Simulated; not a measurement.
# C6N2Br2, a composed functional: a self-consistent calculation at fixed positions

Program: an electronic-structure code (development build), plane waves with its own PAW datasets. The cell is disordered. It was generated, and needn't be a real material.

## Input

Lengths are in Å, energies in eV and positions fractional. Keys for the starting density, mixing and convergence are left out.

```yaml
crystal:
  lattice:
    - [6.866057, -1.747377, 0.831871]
    - [0.93703, 4.794829, -0.395504]
    - [0.263748, 0.516301, 6.362699]
  atoms:
    - { symbol: C, position: [0.359047, 0.989949, 0.247061] }
    - { symbol: C, position: [0.264065, 0.306314, 0.871388] }
    - { symbol: C, position: [0.648089, 0.084593, 0.465043] }
    - { symbol: C, position: [0.26085, 0.451121, 0.468769] }
    - { symbol: C, position: [0.105407, 0.759104, 0.020543] }
    - { symbol: C, position: [0.815674, 0.405574, 0.725619] }
    - { symbol: "N", position: [0.966874, 0.320933, 0.242317] }
    - { symbol: "N", position: [0.556253, 0.004982, 0.871192] }
    - { symbol: Br, position: [0.025886, 0.926761, 0.584702] }
    - { symbol: Br, position: [0.601212, 0.517007, 0.139612] }
kpoints:
  mp_grid: { grid: [3, 4, 3], shift: [0.5, 0.5, 0.0] }
magnetization:
  spin_polarized: false
scf:
  occupations: { method: fermi_dirac, width: 0.1427 }
  lower_state_search: "off"
hamiltonian:
  pseudopotentials: { kind: paw }
  xc: { exchange: r2scan, correlation: pbe }
basis:
  ecutwfc: 500
```

## Result

- Free energy: -7810.5633 eV per cell, -781.0563 eV per atom (its zero depends on the PAW datasets)
- Energy extrapolated to zero smearing: -7810.2229 eV per cell
- Valence electrons: 48
- k-points at the start of the run: 18
- Spin: not polarised

Electrons near each atom are the smooth valence density's integral over a sphere (radii in Å: C 1.06, N 1.02, Br 1.40). The spheres may overlap, only waves up to 11 Å⁻¹ are summed, and the values aren't ionic charges.

| Atom | Electrons |
|---|---|
| C 1 | 2.79 |
| C 2 | 2.77 |
| C 3 | 2.76 |
| C 4 | 2.79 |
| C 5 | 2.76 |
| C 6 | 2.76 |
| N 7 | 4.05 |
| N 8 | 4.07 |
| Br 9 | 5.79 |
| Br 10 | 5.78 |

Long-wave Fourier components of the smooth valence density, as its integral over the cell times exp(-iG·r), in electrons:

| h k l | d, Å | Re | Im |
|---|---|---|---|
| 1 0 0 | 7.052 | 0.57 | -0.72 |
| 0 0 1 | 6.329 | 0.76 | -2.20 |
| 1 0 1 | 5.067 | -6.15 | 1.42 |
| 0 1 0 | 4.891 | 1.32 | -5.02 |
| 1 0 -1 | 4.419 | -4.20 | -1.41 |
| 1 -1 0 | 4.150 | -3.62 | -1.68 |
| 0 1 1 | 3.899 | -3.60 | 5.61 |
| 1 1 0 | 3.899 | -0.25 | -0.26 |
| 0 1 -1 | 3.841 | -2.23 | -2.25 |
| 1 -1 1 | 3.583 | -0.04 | -2.34 |
| 2 0 0 | 3.526 | 3.48 | -5.18 |
| 1 1 1 | 3.458 | -8.70 | -4.97 |
| 1 -1 -1 | 3.368 | -2.27 | -3.26 |
| 2 0 1 | 3.276 | 2.67 | -5.41 |

This state isn't known to be the ground state.
